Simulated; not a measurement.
# Sb3Ti2Cu, PBEsol with spin-orbit coupling: a self-consistent calculation at fixed positions

Program: an electronic-structure code (development build), plane waves with its own PAW datasets. The cell matches entry 1526687 of the Crystallography Open Database, at 1.007 times its volume per atom.

## Input

Lengths are in Å, energies in eV and positions fractional. Keys for the starting density, mixing and convergence are left out.

```yaml
crystal:
  lattice:
    - [3.933047, 0.0, 0.0]
    - [0.0, 3.933047, 0.0]
    - [0.0, 0.0, 8.664872]
  atoms:
    - { symbol: Sb, position: [0.0, 0.5, 0.3835] }
    - { symbol: Sb, position: [0.5, 0.0, 0.6165] }
    - { symbol: Ti, position: [0.0, 0.5, 0.7315], spin: 1, spin_axis: [0.0, 0.0, 1.0] }
    - { symbol: Ti, position: [0.5, 0.0, 0.2685], spin: 1, spin_axis: [0.0, 0.0, 1.0] }
    - { symbol: Sb, position: [0.5, 0.5, 0.0] }
    - { symbol: Cu, position: [0.0, 0.0, 0.0], spin: 1, spin_axis: [0.0, 0.0, 1.0] }
kpoints:
  mp_grid: { grid: [5, 5, 2], shift: [0.0, 0.0, 0.0] }
magnetization:
  noncollinear: true
  spin_orbit: true
scf:
  occupations: { method: fermi_dirac }
hamiltonian:
  pseudopotentials: { kind: paw_fr }
  xc: pbesol
basis:
  ecutwfc: 420
```

## Result

- Free energy: -30769.7839 eV per cell, -5128.2973 eV per atom (its zero depends on the PAW datasets)
- Energy extrapolated to zero smearing: -30769.7012 eV per cell
- Valence electrons: 88
- k-points at the start of the run: 12
- Spin: spinor wavefunctions, with every site's spin moment under 0.01 μB

Electrons near each atom are the smooth valence density's integral over a sphere (radii in Å: Sb 1.40, Ti 1.40, Cu 1.40). The spheres may overlap, only waves up to 11 Å⁻¹ are summed, and the values aren't ionic charges.

| Atom | Electrons |
|---|---|
| Sb 1 | 13.11 |
| Sb 2 | 13.11 |
| Ti 3 | 10.63 |
| Ti 4 | 10.63 |
| Sb 5 | 13.09 |
| Cu 6 | 18.38 |

Long-wave Fourier components of the smooth valence density, as its integral over the cell times exp(-iG·r), in electrons:

| h k l | d, Å | Re | Im |
|---|---|---|---|
| 0 0 1 | 8.665 | 8.94 | 0.00 |
| 0 0 2 | 4.332 | 12.5 | 0.00 |
| 0 1 0 | 3.933 | 5.35 | 0.00 |
| 1 0 0 | 3.933 | 5.35 | 0.00 |
| 0 1 1 | 3.581 | 5.49 | -2.73 |
| 0 1 -1 | 3.581 | 5.49 | 2.73 |
| 1 0 1 | 3.581 | 5.49 | 2.73 |
| 1 0 -1 | 3.581 | 5.49 | -2.73 |
| 0 1 2 | 2.912 | 5.72 | -13.9 |
| 0 1 -2 | 2.912 | 5.72 | 13.9 |
| 1 0 2 | 2.912 | 5.72 | 13.9 |
| 1 0 -2 | 2.912 | 5.72 | -13.9 |
| 0 0 3 | 2.888 | 37.8 | 0.00 |
| 1 1 0 | 2.781 | -7.80 | 0.00 |

This state isn't known to be the ground state.
